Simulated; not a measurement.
# Pt4Sr2Cd8, r2SCAN: a self-consistent calculation at fixed positions

Program: an electronic-structure code (development build), plane waves with its own PAW datasets. The cell is a known structure type with other elements put in, at an estimated volume. It was generated, and needn't be a real material.

## Input

Lengths are in Å, energies in eV and positions fractional. Keys for the starting density, mixing and convergence are left out.

```yaml
crystal:
  lattice:
    - [8.323707, 0.0, 0.0]
    - [0.0, 8.323707, 0.0]
    - [0.0, 0.0, 4.436712]
  atoms:
    - { symbol: Pt, position: [0.27762, 0.27762, 0.0] }
    - { symbol: Pt, position: [0.22238, 0.77762, 0.5] }
    - { symbol: Pt, position: [0.72238, 0.72238, 0.0] }
    - { symbol: Pt, position: [0.77762, 0.22238, 0.5] }
    - { symbol: Sr, position: [0.0, 0.0, 0.0] }
    - { symbol: Sr, position: [0.5, 0.5, 0.5] }
    - { symbol: Cd, position: [0.84349, 0.4097, 0.0] }
    - { symbol: Cd, position: [0.0903, 0.34349, 0.5] }
    - { symbol: Cd, position: [0.15651, 0.5903, 0.0] }
    - { symbol: Cd, position: [0.9097, 0.65651, 0.5] }
    - { symbol: Cd, position: [0.34349, 0.0903, 0.5] }
    - { symbol: Cd, position: [0.5903, 0.15651, 0.0] }
    - { symbol: Cd, position: [0.65651, 0.9097, 0.5] }
    - { symbol: Cd, position: [0.4097, 0.84349, 0.0] }
kpoints:
  mp_grid: { grid: [2, 2, 4], shift: [0.0, 0.0, 0.5] }
magnetization:
  spin_polarized: false
scf:
  occupations: { method: fermi_dirac, width: 0.0484 }
  lower_state_search: "off"
hamiltonian:
  pseudopotentials: { kind: paw }
  xc: r2scan
basis:
  ecutwfc: 500
```

## Result

- Free energy: -123410.1194 eV per cell, -8815.0085 eV per atom (its zero depends on the PAW datasets)
- Energy extrapolated to zero smearing: -123410.0978 eV per cell
- Valence electrons: 252
- k-points at the start of the run: 6
- Spin: not polarised

Electrons near each atom are the smooth valence density's integral over a sphere (radii in Å: Pt 1.40, Sr 1.40, Cd 1.40). The spheres may overlap, only waves up to 11 Å⁻¹ are summed, and the values aren't ionic charges.

| Atom | Electrons |
|---|---|
| Pt 1 | 17.03 |
| Pt 2 | 17.03 |
| Pt 3 | 17.03 |
| Pt 4 | 17.03 |
| Sr 5 | 7.98 |
| Sr 6 | 7.98 |
| Cd 7 | 18.84 |
| Cd 8 | 18.84 |
| Cd 9 | 18.84 |
| Cd 10 | 18.84 |
| Cd 11 | 18.84 |
| Cd 12 | 18.84 |
| Cd 13 | 18.84 |
| Cd 14 | 18.84 |

Long-wave Fourier components of the smooth valence density, as its integral over the cell times exp(-iG·r), in electrons:

| h k l | d, Å | Re | Im |
|---|---|---|---|
| 1 1 0 | 5.886 | -49.2 | 0.00 |
| 1 -1 0 | 5.886 | -49.2 | 0.00 |
| 0 2 0 | 4.162 | -37.2 | 0.00 |
| 2 0 0 | 4.162 | -37.2 | 0.00 |
| 0 1 1 | 3.915 | -15.3 | 0.00 |
| 0 1 -1 | 3.915 | -15.3 | 0.00 |
| 1 0 1 | 3.915 | -15.3 | 0.00 |
| 1 0 -1 | 3.915 | -15.3 | 0.00 |
| 1 2 0 | 3.723 | 1.67 | 0.00 |
| 1 -2 0 | 3.723 | -1.67 | 0.00 |
| 2 1 0 | 3.723 | 1.67 | 0.00 |
| 2 -1 0 | 3.723 | -1.67 | 0.00 |
| 1 1 1 | 3.543 | 4.64 | 0.00 |
| 1 1 -1 | 3.543 | 4.64 | 0.00 |

This state isn't known to be the ground state.
